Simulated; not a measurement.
# O3PdSr2, a composed functional: a self-consistent calculation at fixed positions

Program: an electronic-structure code (development build), plane waves with its own PAW datasets. The cell matches entry 1531926 of the Crystallography Open Database, at 1.022 times its volume per atom.

## Input

Lengths are in Å, energies in eV and positions fractional. Keys for the starting density, mixing and convergence are left out.

```yaml
crystal:
  lattice:
    - [0.0, 3.565404, 0.0]
    - [4.014731, 0.0, 0.0]
    - [2.007366, 1.782702, -6.471425]
  atoms:
    - { symbol: O, position: [0.0, 0.5, 0.0] }
    - { symbol: Pd, position: [0.0, 0.0, 0.0], spin: 1.0 }
    - { symbol: O, position: [0.161, 0.161, 0.678] }
    - { symbol: O, position: [0.839, 0.839, 0.322] }
    - { symbol: Sr, position: [0.353, 0.353, 0.294] }
    - { symbol: Sr, position: [0.647, 0.647, 0.706] }
kpoints:
  mp_grid: { grid: [3, 3, 2], shift: [0, 0, 0] }
magnetization:
  spin_polarized: true
scf:
  occupations: { method: methfessel_paxton, width: 0.152 }
hamiltonian:
  pseudopotentials: { kind: paw }
  xc:
    exchange: pbe
    correlation: pbe
    exx: { coeff: 0.339, omega: 0.103 }
basis:
  ecutwfc: 420
```

## Result

The hybrid ran on the mesh above. Its free energy and density were then corrected to a 5×5×3 mesh, by adding the change that a PBE run showed between the two meshes.

- Free energy: -15778.4090 eV per cell, -2629.7348 eV per atom (its zero depends on the PAW datasets)
- Valence electrons: 56
- k-points at the start of the run: 10
- Spin: collinear, with every site's spin moment under 0.01 μB

Electrons near each atom are the smooth valence density's integral over a sphere (radii in Å: O 0.95, Pd 1.40, Sr 1.40). The spheres may overlap, only waves up to 11 Å⁻¹ are summed, and the values aren't ionic charges.

| Atom | Electrons |
|---|---|
| O 1 | 5.76 |
| Pd 2 | 17.56 |
| O 3 | 5.66 |
| O 4 | 5.66 |
| Sr 5 | 8.07 |
| Sr 6 | 8.07 |

Long-wave Fourier components of the smooth valence density, as its integral over the cell times exp(-iG·r), in electrons:

| h k l | d, Å | Re | Im |
|---|---|---|---|
| 0 0 1 | 6.471 | 12.4 | 0.00 |
| 0 1 0 | 3.834 | 6.71 | 0.00 |
| 0 1 1 | 3.834 | 6.71 | 0.00 |
| 1 0 0 | 3.437 | 16.3 | 0.00 |
| 1 0 1 | 3.437 | 16.3 | 0.00 |
| 0 0 2 | 3.236 | 2.38 | 0.00 |
| 0 1 2 | 2.939 | 6.39 | 0.00 |
| 0 1 -1 | 2.939 | 6.39 | 0.00 |
| 1 0 2 | 2.748 | 14.2 | 0.00 |
| 1 0 -1 | 2.748 | 14.2 | 0.00 |
| 1 1 1 | 2.666 | 22.6 | 0.00 |
| 1 -1 0 | 2.666 | 22.6 | 0.00 |
| 1 1 0 | 2.465 | 0.35 | 0.00 |
| 1 1 2 | 2.465 | 0.35 | 0.00 |

This state isn't known to be the ground state.
